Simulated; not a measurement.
# O6NdNbBa2, r2SCAN: a self-consistent calculation at fixed positions

Program: an electronic-structure code (development build), plane waves with its own PAW datasets. The cell matches entry 1528499 of the Crystallography Open Database, at 1.010 times its volume per atom.

## Input

Lengths are in Å, energies in eV and positions fractional. Keys for the starting density, mixing and convergence are left out.

```yaml
crystal:
  lattice:
    - [3.039528, 3.032645, 4.283521]
    - [3.039528, -3.032645, 4.283521]
    - [3.059573, 3.032645, -4.283521]
  atoms:
    - { symbol: O, position: [0.292, 0.953, 0.193] }
    - { symbol: O, position: [0.24, 0.515, 0.807] }
    - { symbol: O, position: [0.708, 0.047, 0.807] }
    - { symbol: O, position: [0.76, 0.485, 0.193] }
    - { symbol: Nd, position: [0.0, 0.5, 0.5] }
    - { symbol: O, position: [0.276, 0.547, 0.271] }
    - { symbol: O, position: [0.724, 0.453, 0.729] }
    - { symbol: Nb, position: [0.5, 0.5, 0.0] }
    - { symbol: Ba, position: [0.7509, 0.9981, 0.2472] }
    - { symbol: Ba, position: [0.2491, 0.0019, 0.7528] }
kpoints:
  mp_grid: { grid: [4, 4, 4], shift: [0.5, 0.5, 0.0] }
magnetization:
  spin_polarized: false
scf:
  occupations: { method: fermi_dirac }
  lower_state_search: standard
hamiltonian:
  pseudopotentials: { kind: paw }
  xc: r2scan
basis:
  ecutwfc: 500
```

## Result

- Free energy: -27263.5182 eV per cell, -2726.3518 eV per atom (its zero depends on the PAW datasets)
- Energy extrapolated to zero smearing: -27263.3141 eV per cell
- Valence electrons: 83
- k-points at the start of the run: 20
- Spin: not polarised

Electrons near each atom are the smooth valence density's integral over a sphere (radii in Å: O 0.95, Nd 1.40, Nb 1.40, Ba 1.40). The spheres may overlap, only waves up to 11 Å⁻¹ are summed, and the values aren't ionic charges.

| Atom | Electrons |
|---|---|
| O 1 | 5.75 |
| O 2 | 5.75 |
| O 3 | 5.75 |
| O 4 | 5.75 |
| Nd 5 | 11.60 |
| O 6 | 5.76 |
| O 7 | 5.76 |
| Nb 8 | 12.29 |
| Ba 9 | 7.34 |
| Ba 10 | 7.34 |

Long-wave Fourier components of the smooth valence density, as its integral over the cell times exp(-iG·r), in electrons:

| h k l | d, Å | Re | Im |
|---|---|---|---|
| 0 0 1 | 4.974 | 6.13 | 0.00 |
| 1 1 0 | 4.963 | 5.10 | 0.00 |
| 0 1 -1 | 4.950 | -3.48 | 0.00 |
| 1 0 0 | 4.950 | -3.48 | 0.00 |
| 0 1 0 | 4.301 | -17.7 | 0.00 |
| 1 0 1 | 4.301 | -17.7 | 0.00 |
| 1 1 -1 | 4.284 | 17.1 | 0.00 |
| 1 1 1 | 3.050 | 10.9 | 0.00 |
| 0 1 -2 | 3.038 | -12.0 | 0.00 |
| 1 0 -1 | 3.038 | -12.0 | 0.00 |
| 1 -1 1 | 3.033 | 11.4 | 0.00 |
| 1 2 -1 | 3.033 | -12.6 | 0.00 |
| 2 1 0 | 3.033 | -12.6 | 0.00 |
| 0 1 1 | 2.598 | 4.80 | 0.00 |

This state isn't known to be the ground state.
